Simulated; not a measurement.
# Sr2Cu2O4, r2SCAN: a self-consistent calculation at fixed positions

Program: an electronic-structure code (development build), plane waves with its own PAW datasets. The cell is strained, with displaced atoms. It was generated, and needn't be a real material.

## Input

Lengths are in Å, energies in eV and positions fractional. Keys for the starting density, mixing and convergence are left out.

```yaml
crystal:
  lattice:
    - [3.564916, 0.000717, -9.1e-05]
    - [1.780817, -8.160391, 0.004142]
    - [0.0001, 0.002012, -3.923552]
  atoms:
    - { symbol: Sr, position: [0.324556, 0.331745, 0.744787] }
    - { symbol: Sr, position: [0.657877, 0.669178, 0.241382] }
    - { symbol: Cu, position: [0.068993, 0.871555, 0.738449] }
    - { symbol: Cu, position: [0.951617, 0.121212, 0.249455] }
    - { symbol: O, position: [0.920561, 0.114621, 0.743755] }
    - { symbol: O, position: [0.039751, 0.890237, 0.260125] }
    - { symbol: O, position: [0.171075, 0.646461, 0.750562] }
    - { symbol: O, position: [0.817633, 0.352886, 0.246174] }
kpoints:
  mp_grid: { grid: [5, 3, 5], shift: [0.0, 0.0, 0.0] }
magnetization:
  spin_polarized: false
scf:
  occupations: { method: fermi_dirac }
  lower_state_search: "off"
hamiltonian:
  pseudopotentials: { kind: paw }
  xc: r2scan
basis:
  ecutwfc: 500
```

## Result

- Free energy: -22651.8066 eV per cell, -2831.4758 eV per atom (its zero depends on the PAW datasets)
- Energy extrapolated to zero smearing: -22651.7743 eV per cell
- Valence electrons: 82
- k-points at the start of the run: 38
- Spin: not polarised

Electrons near each atom are the smooth valence density's integral over a sphere (radii in Å: Sr 1.40, Cu 1.40, O 0.95). The spheres may overlap, only waves up to 11 Å⁻¹ are summed, and the values aren't ionic charges.

| Atom | Electrons |
|---|---|
| Sr 1 | 8.11 |
| Sr 2 | 8.11 |
| Cu 3 | 19.27 |
| Cu 4 | 19.26 |
| O 5 | 5.69 |
| O 6 | 5.72 |
| O 7 | 5.70 |
| O 8 | 5.68 |

Long-wave Fourier components of the smooth valence density, as the integral over the cell of the density times exp(-iG·r), in electrons:

| h k l | d, Å | Re | Im |
|---|---|---|---|
| 0 1 0 | 8.161 | 19.0 | 0.45 |
| 0 2 0 | 4.080 | -7.70 | -0.01 |
| 0 0 1 | 3.924 | -1.36 | -0.01 |
| 0 1 -1 | 3.538 | 12.4 | 0.08 |
| 0 1 1 | 3.535 | -14.9 | -1.24 |
| 1 0 0 | 3.483 | 36.6 | -0.87 |
| 1 1 0 | 3.482 | 36.1 | -0.29 |
| 1 -1 0 | 2.982 | 16.1 | -0.20 |
| 1 2 0 | 2.981 | 15.2 | 0.34 |
| 0 2 -1 | 2.830 | 18.3 | 0.06 |
| 0 2 1 | 2.827 | -18.5 | -2.88 |
| 0 3 0 | 2.720 | -7.61 | -1.16 |
| 1 0 1 | 2.605 | 19.6 | 0.38 |
| 1 1 -1 | 2.605 | 21.0 | -0.91 |

This state isn't known to be the ground state.
